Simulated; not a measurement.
# PbP3, PBE: a self-consistent calculation at fixed positions

Program: an electronic-structure code (development build), plane waves with its own PAW datasets. The cell is a known structure type with other elements put in, then strained and with its atoms displaced. It was generated, and needn't be a real material.

## Input

Lengths are in Å, energies in eV and positions fractional. Keys for the starting density, mixing and convergence are left out.

```yaml
crystal:
  lattice:
    - [0.04301, 3.631593, 3.676983]
    - [3.685633, 0.023082, 3.696911]
    - [3.622599, 3.588488, 0.086116]
  atoms:
    - { symbol: Pb, position: [0.051427, 0.027386, 0.932709] }
    - { symbol: P, position: [0.537175, 0.427886, 0.506699] }
    - { symbol: P, position: [0.267849, 0.20816, 0.278467] }
    - { symbol: P, position: [0.66494, 0.771969, 0.800115] }
kpoints:
  mp_grid: { grid: [4, 4, 5], shift: [0.5, 0.5, 0.0] }
magnetization:
  spin_polarized: false
scf:
  occupations: { method: fermi_dirac }
  lower_state_search: "off"
hamiltonian:
  pseudopotentials: { kind: paw }
  xc: pbe
basis:
  ecutwfc: 420
```

## Result

- Free energy: -14169.7760 eV per cell, -3542.4440 eV per atom (its zero depends on the PAW datasets)
- Energy extrapolated to zero smearing: -14169.7284 eV per cell
- Valence electrons: 29
- k-points at the start of the run: 40
- Spin: not polarised

Electrons near each atom are the smooth valence density's integral over a sphere (radii in Å: Pb 1.40, P 1.39). The spheres may overlap, only waves up to 11 Å⁻¹ are summed, and the values aren't ionic charges.

| Atom | Electrons |
|---|---|
| Pb 1 | 11.97 |
| P 2 | 3.88 |
| P 3 | 4.01 |
| P 4 | 4.08 |

Long-wave Fourier components of the smooth valence density, as its integral over the cell times exp(-iG·r), in electrons:

| h k l | d, Å | Re | Im |
|---|---|---|---|
| 1 1 1 | 4.243 | 7.28 | -1.21 |
| 0 1 0 | 4.208 | 8.22 | -2.85 |
| 1 0 0 | 4.178 | 4.66 | -2.82 |
| 0 0 1 | 4.112 | 6.35 | 4.00 |
| 1 1 0 | 3.642 | 5.49 | -5.00 |
| 0 1 1 | 3.631 | 6.14 | 4.01 |
| 1 0 1 | 3.598 | 6.36 | 0.40 |
| 1 2 1 | 2.610 | 9.43 | -0.68 |
| 2 1 1 | 2.584 | 8.84 | -1.98 |
| 1 -1 0 | 2.563 | 8.76 | -1.29 |
| 1 1 2 | 2.548 | 8.92 | 1.77 |
| 0 1 -1 | 2.537 | 7.97 | -2.32 |
| 1 0 -1 | 2.535 | 7.16 | -3.44 |
| 2 2 1 | 2.221 | 3.62 | -3.08 |

This state isn't known to be the ground state.
